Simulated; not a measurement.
# Na10Bi6, LDA: a self-consistent calculation at fixed positions

Program: an electronic-structure code (development build), plane waves with its own PAW datasets. The cell is a known structure type with other elements put in, then strained and with its atoms displaced. It was generated, and needn't be a real material.

## Input

Lengths are in Å, energies in eV and positions fractional. Keys for the starting density, mixing and convergence are left out.

```yaml
crystal:
  lattice:
    - [8.697086, -0.047078, 0.129254]
    - [-4.389313, 7.584496, -0.110658]
    - [0.094005, -0.038657, 6.270085]
  atoms:
    - { symbol: Na, position: [0.317833, 0.654791, 0.026035] }
    - { symbol: Na, position: [0.68554, 0.356008, 0.524322] }
    - { symbol: Na, position: [0.658668, 0.363532, 0.979871] }
    - { symbol: Na, position: [0.297535, 0.686706, 0.509495] }
    - { symbol: Bi, position: [0.619122, 0.962152, 0.285555] }
    - { symbol: Bi, position: [0.634254, 0.623949, 0.703408] }
    - { symbol: Bi, position: [0.001191, 0.598706, 0.273785] }
    - { symbol: Bi, position: [0.36174, 0.98866, 0.768332] }
    - { symbol: Bi, position: [0.3933, 0.379178, 0.239995] }
    - { symbol: Bi, position: [0.032618, 0.39584, 0.733748] }
    - { symbol: Na, position: [0.260502, 0.009144, 0.280013] }
    - { symbol: Na, position: [0.22072, 0.247364, 0.772994] }
    - { symbol: Na, position: [0.010157, 0.265363, 0.256627] }
    - { symbol: Na, position: [0.802476, 0.033884, 0.750643] }
    - { symbol: Na, position: [0.770164, 0.781349, 0.30696] }
    - { symbol: Na, position: [0.997412, 0.741156, 0.769442] }
kpoints:
  mp_grid: { grid: [3, 3, 3], shift: [0.5, 0.0, 0.0] }
magnetization:
  spin_polarized: false
scf:
  occupations: { method: fermi_dirac }
  lower_state_search: "off"
hamiltonian:
  pseudopotentials: { kind: paw }
  xc: lda
basis:
  ecutwfc: 420
```

## Result

- Free energy: -87182.4096 eV per cell, -5448.9006 eV per atom (its zero depends on the PAW datasets)
- Energy extrapolated to zero smearing: -87182.2538 eV per cell
- Valence electrons: 180
- k-points at the start of the run: 14
- Spin: not polarised

Electrons near each atom are the smooth valence density's integral over a sphere (radii in Å: Na 1.40, Bi 1.40). The spheres may overlap, only waves up to 11 Å⁻¹ are summed, and the values aren't ionic charges.

| Atom | Electrons |
|---|---|
| Na 1 | 8.42 |
| Na 2 | 8.44 |
| Na 3 | 8.40 |
| Na 4 | 8.55 |
| Bi 5 | 12.93 |
| Bi 6 | 12.94 |
| Bi 7 | 12.97 |
| Bi 8 | 12.92 |
| Bi 9 | 12.91 |
| Bi 10 | 13.02 |
| Na 11 | 8.36 |
| Na 12 | 8.46 |
| Na 13 | 8.40 |
| Na 14 | 8.37 |
| Na 15 | 8.52 |
| Na 16 | 8.45 |

Long-wave Fourier components of the smooth valence density, as its integral over the cell times exp(-iG·r), in electrons:

| h k l | d, Å | Re | Im |
|---|---|---|---|
| 1 -1 0 | 7.571 | -10.1 | 1.05 |
| 0 1 0 | 7.560 | -16.1 | 3.27 |
| 1 0 0 | 7.503 | -3.72 | -3.94 |
| 0 0 1 | 6.268 | -10.1 | 1.76 |
| 1 -1 1 | 4.906 | 6.07 | -1.41 |
| 1 0 1 | 4.857 | -1.86 | -2.66 |
| 0 1 -1 | 4.854 | -3.23 | -5.99 |
| 0 1 1 | 4.797 | 2.06 | -7.30 |
| 1 0 -1 | 4.764 | -1.51 | -13.0 |
| 1 -1 -1 | 4.754 | -2.20 | -1.97 |
| 1 -2 0 | 4.380 | -8.98 | 10.8 |
| 2 -1 0 | 4.347 | -15.4 | 16.8 |
| 1 1 0 | 4.341 | -17.0 | -2.92 |
| 2 -2 0 | 3.786 | -9.79 | -1.02 |

This state isn't known to be the ground state.
